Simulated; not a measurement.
# Ga10Os, PBE: a self-consistent calculation at fixed positions

Program: an electronic-structure code (development build), plane waves with its own PAW datasets. The system is an isolated atom, molecule or cluster in a periodic box.

## Input

Lengths are in Å, energies in eV and positions fractional. Keys for the starting density, mixing and convergence are left out.

```yaml
crystal:
  lattice:
    - [13.295753, 0.0, 0.0]
    - [0.0, 13.515203, 0.0]
    - [0.0, 0.0, 13.446327]
  atoms:
    - { symbol: Ga, position: [0.59291017, 0.340064773, 0.513995599] }
    - { symbol: Ga, position: [0.57678993, 0.468704131, 0.658193295] }
    - { symbol: Ga, position: [0.634729774, 0.641344737, 0.513694197] }
    - { symbol: Ga, position: [0.654322345, 0.512202786, 0.370718821] }
    - { symbol: Ga, position: [0.478072237, 0.659935227, 0.409045718] }
    - { symbol: Ga, position: [0.476923038, 0.622381011, 0.643478116] }
    - { symbol: Ga, position: [0.519521842, 0.36144277, 0.341806705] }
    - { symbol: Os, position: [0.497208157, 0.497853721, 0.497148345], spin: -1.0 }
    - { symbol: Ga, position: [0.345677655, 0.482221786, 0.614820184] }
    - { symbol: Ga, position: [0.363952462, 0.35326556, 0.471343039] }
    - { symbol: Ga, position: [0.346701563, 0.51548516, 0.385358421] }
kpoints:
  mp_grid: { grid: [1, 1, 1], shift: [0.0, 0.0, 0.0] }
magnetization:
  spin_polarized: true
scf:
  occupations: { method: gaussian, width: 0.0348 }
  lower_state_search: "off"
hamiltonian:
  pseudopotentials: { kind: paw }
  xc: pbe
basis:
  ecutwfc: 420
```

## Result

- Free energy: -49205.2340 eV per cell, -4473.2031 eV per atom (its zero depends on the PAW datasets)
- Valence electrons: 146
- Spin: collinear
- Total spin moment of the cell: about -2.0 μB

Electrons near each atom are the smooth valence density's integral over a sphere (radii in Å: Ga 1.40, Os 1.40). The spheres may overlap, only waves up to 11 Å⁻¹ are summed, and the values aren't ionic charges. The spin moments are the program's own, from other spheres that don't overlap.

| Atom | Electrons | Spin moment, μB |
|---|---|---|
| Ga 1 | 11.98 | -0.03 |
| Ga 2 | 12.02 | -0.03 |
| Ga 3 | 11.93 | -0.07 |
| Ga 4 | 11.81 | -0.07 |
| Ga 5 | 11.95 | -0.03 |
| Ga 6 | 11.98 | -0.06 |
| Ga 7 | 11.86 | -0.06 |
| Os 8 | 15.28 | 0.02 |
| Ga 9 | 11.90 | -0.09 |
| Ga 10 | 11.96 | -0.05 |
| Ga 11 | 11.96 | -0.04 |

Long-wave Fourier components of the smooth valence density, as its integral over the cell times exp(-iG·r), in electrons:

| h k l | d, Å | Re | Im |
|---|---|---|---|
| 0 1 0 | 13.515 | -112 | -3.04 |
| 0 0 1 | 13.446 | -113 | -6.47 |
| 1 0 0 | 13.296 | -113 | 0.11 |
| 0 1 1 | 9.532 | 79.5 | 5.02 |
| 0 1 -1 | 9.532 | 92.4 | 0.19 |
| 1 1 0 | 9.478 | 80.8 | 3.34 |
| 1 -1 0 | 9.478 | 90.7 | 0.87 |
| 1 0 1 | 9.454 | 88.9 | 3.63 |
| 1 0 -1 | 9.454 | 86.2 | -3.08 |
| 1 1 1 | 7.747 | -54.8 | -2.41 |
| 1 1 -1 | 7.747 | -63.9 | -4.38 |
| 1 -1 1 | 7.747 | -80.6 | -1.73 |
| 1 -1 -1 | 7.747 | -62.8 | -1.48 |
| 0 2 0 | 6.758 | 42.7 | 3.10 |

This state isn't known to be the ground state.
